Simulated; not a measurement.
# Se2Cr2, a composed functional: a self-consistent calculation at fixed positions

Program: an electronic-structure code (development build), plane waves with its own PAW datasets. The cell matches entry 1537593 of the Crystallography Open Database, at 1.014 times its volume per atom.

## Input

Lengths are in Å, energies in eV and positions fractional. Keys for the starting density, mixing and convergence are left out.

```yaml
crystal:
  lattice:
    - [3.72666406, 0.0, 0.0]
    - [-1.86333203, 3.22738148, 0.0]
    - [0.0, 0.0, 6.05708471]
  atoms:
    - { symbol: Se, position: [0.3333, 0.6667, 0.25], spin: 0.0 }
    - { symbol: Se, position: [0.6666, 0.3333, 0.75], spin: 0.0 }
    - { symbol: Cr, position: [0.0, 0.0, 0.0], spin: 3.0 }
    - { symbol: Cr, position: [0.0, 0.0, 0.5], spin: 3.0 }
kpoints:
  mp_grid: { grid: [3, 3, 2], shift: [0, 0, 0] }
magnetization:
  spin_polarized: true
scf:
  occupations: { method: fermi_dirac }
  lower_state_search: full
hamiltonian:
  pseudopotentials: { kind: paw }
  xc: { exchange: pbe, correlation: pbe, exx: { coeff: 0.186 } }
basis:
  ecutwfc: 420
```

## Result

The hybrid ran on the mesh above. Its free energy and density were then corrected to a 6×6×3 mesh, by adding the change that a PBE run showed between the two meshes.

- Free energy: -17696.6630 eV per cell, -4424.1657 eV per atom (its zero depends on the PAW datasets)
- Valence electrons: 60
- Spin: collinear
- Total spin moment of the cell: about 8.2 μB

Electrons near each atom are the smooth valence density's integral over a sphere (radii in Å: Se 1.40, Cr 1.40). The spheres may overlap, only waves up to 11 Å⁻¹ are summed, and the values aren't ionic charges. The spin moments are the program's own, from other spheres that don't overlap.

| Atom | Electrons | Spin moment, μB |
|---|---|---|
| Se 1 | 15.27 | -0.12 |
| Se 2 | 15.27 | -0.12 |
| Cr 3 | 13.15 | 3.68 |
| Cr 4 | 13.15 | 3.68 |

Long-wave Fourier components of the smooth valence density, as its integral over the cell times exp(-iG·r), in electrons:

| h k l | d, Å | Re | Im |
|---|---|---|---|
| 1 0 0 | 3.227 | 8.24 | 0.00 |
| 1 -1 0 | 3.227 | 8.24 | 0.00 |
| 0 1 0 | 3.227 | 8.24 | 0.00 |
| 0 0 2 | 3.029 | -3.01 | 0.00 |
| 1 0 1 | 2.848 | -18.2 | -0.01 |
| 1 0 -1 | 2.848 | 18.2 | 0.01 |
| 1 -1 1 | 2.848 | 18.2 | 0.01 |
| 1 -1 -1 | 2.848 | -18.2 | -0.01 |
| 0 1 1 | 2.848 | 18.2 | 0.00 |
| 0 1 -1 | 2.848 | -18.2 | 0.00 |
| 1 0 2 | 2.208 | 23.4 | 0.00 |
| 1 0 -2 | 2.208 | 23.4 | 0.00 |
| 1 -1 2 | 2.208 | 23.4 | 0.00 |
| 1 -1 -2 | 2.208 | 23.4 | 0.00 |

This state isn't known to be the ground state.
